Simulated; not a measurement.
# In2HgSe4, r2SCAN: a self-consistent calculation at fixed positions

Program: an electronic-structure code (development build), plane waves with its own PAW datasets. The cell is a known structure type with other elements put in, then strained and with its atoms displaced. It was generated, and needn't be a real material.

## Input

Lengths are in Å, energies in eV and positions fractional. Keys for the starting density, mixing and convergence are left out.

```yaml
crystal:
  lattice:
    - [-0.062276, 5.824357, 0.065917]
    - [5.873839, -0.062276, 0.036388]
    - [2.869399, 2.815134, -5.854683]
  atoms:
    - { symbol: In, position: [0.766987, 0.287633, 0.472684] }
    - { symbol: Hg, position: [0.980917, 0.985433, 0.015763] }
    - { symbol: Se, position: [0.354859, 0.421307, 0.718018] }
    - { symbol: Se, position: [0.576405, 0.104362, 0.252904] }
    - { symbol: Se, position: [0.892773, 0.854539, 0.751977] }
    - { symbol: Se, position: [0.112014, 0.629368, 0.292794] }
    - { symbol: In, position: [0.499898, 0.514345, 0.990396] }
kpoints:
  mp_grid: { grid: [4, 4, 3], shift: [0.5, 0.5, 0.0] }
magnetization:
  spin_polarized: false
scf:
  occupations: { method: gaussian, width: 0.1792 }
  lower_state_search: "off"
hamiltonian:
  pseudopotentials: { kind: paw }
  xc: r2scan
basis:
  ecutwfc: 500
```

## Result

- Free energy: -46967.4062 eV per cell, -6709.6295 eV per atom (its zero depends on the PAW datasets)
- Energy extrapolated to zero smearing: -46967.4062 eV per cell
- Valence electrons: 110
- k-points at the start of the run: 24
- Spin: not polarised

Electrons near each atom are the smooth valence density's integral over a sphere (radii in Å: In 1.40, Hg 1.40, Se 1.40). The spheres may overlap, only waves up to 11 Å⁻¹ are summed, and the values aren't ionic charges.

| Atom | Electrons |
|---|---|
| In 1 | 11.44 |
| Hg 2 | 18.66 |
| Se 3 | 14.99 |
| Se 4 | 15.05 |
| Se 5 | 15.10 |
| Se 6 | 15.15 |
| In 7 | 11.47 |

Long-wave Fourier components of the smooth valence density, as the integral over the cell of the density times exp(-iG·r), in electrons:

| h k l | d, Å | Re | Im |
|---|---|---|---|
| 0 0 1 | 5.904 | 10.7 | -2.63 |
| 0 1 0 | 5.285 | 1.63 | -1.63 |
| 1 0 0 | 5.270 | 7.99 | 7.47 |
| 0 1 1 | 5.232 | 8.65 | 4.14 |
| 1 0 1 | 5.176 | 6.18 | -1.42 |
| 1 -1 0 | 4.180 | 14.2 | -1.46 |
| 1 1 1 | 4.091 | 13.8 | 4.96 |
| 1 -1 -1 | 3.423 | 36.8 | -43.9 |
| 1 1 0 | 3.402 | 25.6 | 45.2 |
| 1 -1 1 | 3.400 | 26.0 | 47.0 |
| 1 1 2 | 3.324 | 31.6 | -43.5 |
| 1 0 -1 | 3.296 | 2.31 | -4.26 |
| 0 1 -1 | 3.289 | 15.2 | 14.5 |
| 0 1 2 | 3.251 | -0.26 | -13.3 |

This state isn't known to be the ground state.
